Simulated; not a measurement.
# Yb2Ir4, r2SCAN +U: a self-consistent calculation at fixed positions

Program: an electronic-structure code (development build), plane waves with its own PAW datasets. The cell matches entry 1537899 of the Crystallography Open Database, at 1.003 times its volume per atom.

## Input

Lengths are in Å, energies in eV and positions fractional. Keys for the starting density, mixing and convergence are left out.

```yaml
crystal:
  lattice:
    - [0.0, 3.74250283, 3.74250283]
    - [3.74250283, 0.0, 3.74250283]
    - [3.74250283, 3.74250283, 0.0]
  atoms:
    - { symbol: Yb, position: [0.0, 0.0, 0.0], spin: 1.0 }
    - { symbol: Yb, position: [0.25, 0.25, 0.25], spin: 1.0 }
    - { symbol: Ir, position: [0.625, 0.625, 0.625], spin: 1.0 }
    - { symbol: Ir, position: [0.125, 0.625, 0.625], spin: 1.0 }
    - { symbol: Ir, position: [0.625, 0.625, 0.125], spin: 1.0 }
    - { symbol: Ir, position: [0.625, 0.125, 0.625], spin: 1.0 }
kpoints:
  mp_grid: { grid: [4, 4, 4], shift: [0.0, 0.0, 0.0] }
magnetization:
  spin_polarized: true
scf:
  occupations: { method: gaussian, width: 0.1524 }
hamiltonian:
  pseudopotentials: { kind: paw }
  xc: r2scan
  hubbard:
    projectors: all-electron-ortho-atomic
    sites: [{ species: Yb, l: f, u_eff: 4.23 }]
basis:
  ecutwfc: 500
```

## Result

- Free energy: -75409.7276 eV per cell, -12568.2879 eV per atom (its zero depends on the PAW datasets)
- Energy extrapolated to zero smearing: -75409.6952 eV per cell
- Valence electrons: 116
- k-points at the start of the run: 36 (the crystal's symmetry wasn't imposed)
- Spin: collinear
- Total spin moment of the cell: about 0.7 μB

Electrons near each atom are the smooth valence density's integral over a sphere (radii in Å: Yb 1.40, Ir 1.40). The spheres may overlap, only waves up to 11 Å⁻¹ are summed, and the values aren't ionic charges. The spin moments are the program's own, from other spheres that don't overlap.

| Atom | Electrons | Spin moment, μB |
|---|---|---|
| Yb 1 | 22.25 | 0.01 |
| Yb 2 | 22.04 | 0.66 |
| Ir 3 | 16.22 | 0.01 |
| Ir 4 | 16.22 | 0.00 |
| Ir 5 | 16.22 | 0.00 |
| Ir 6 | 16.22 | 0.00 |

Long-wave Fourier components of the smooth valence density, as its integral over the cell times exp(-iG·r), in electrons:

| h k l | d, Å | Re | Im |
|---|---|---|---|
| 1 1 1 | 4.322 | 1.20 | 1.06 |
| 0 0 1 | 4.322 | 1.20 | -1.06 |
| 0 1 0 | 4.322 | 1.20 | -1.06 |
| 1 0 0 | 4.322 | 1.20 | -1.06 |
| 0 1 1 | 3.743 | 0.16 | 0.00 |
| 1 0 1 | 3.743 | 0.16 | 0.00 |
| 1 1 0 | 3.743 | 0.16 | 0.00 |
| 1 2 1 | 2.646 | 30.1 | 0.00 |
| 2 1 1 | 2.646 | 30.1 | 0.00 |
| 0 1 -1 | 2.646 | 30.1 | 0.00 |
| 1 0 -1 | 2.646 | 30.1 | 0.00 |
| 1 1 2 | 2.646 | 30.1 | 0.00 |
| 1 -1 0 | 2.646 | 30.1 | 0.00 |
| 0 1 2 | 2.257 | 23.4 | 23.2 |

This state isn't known to be the ground state.
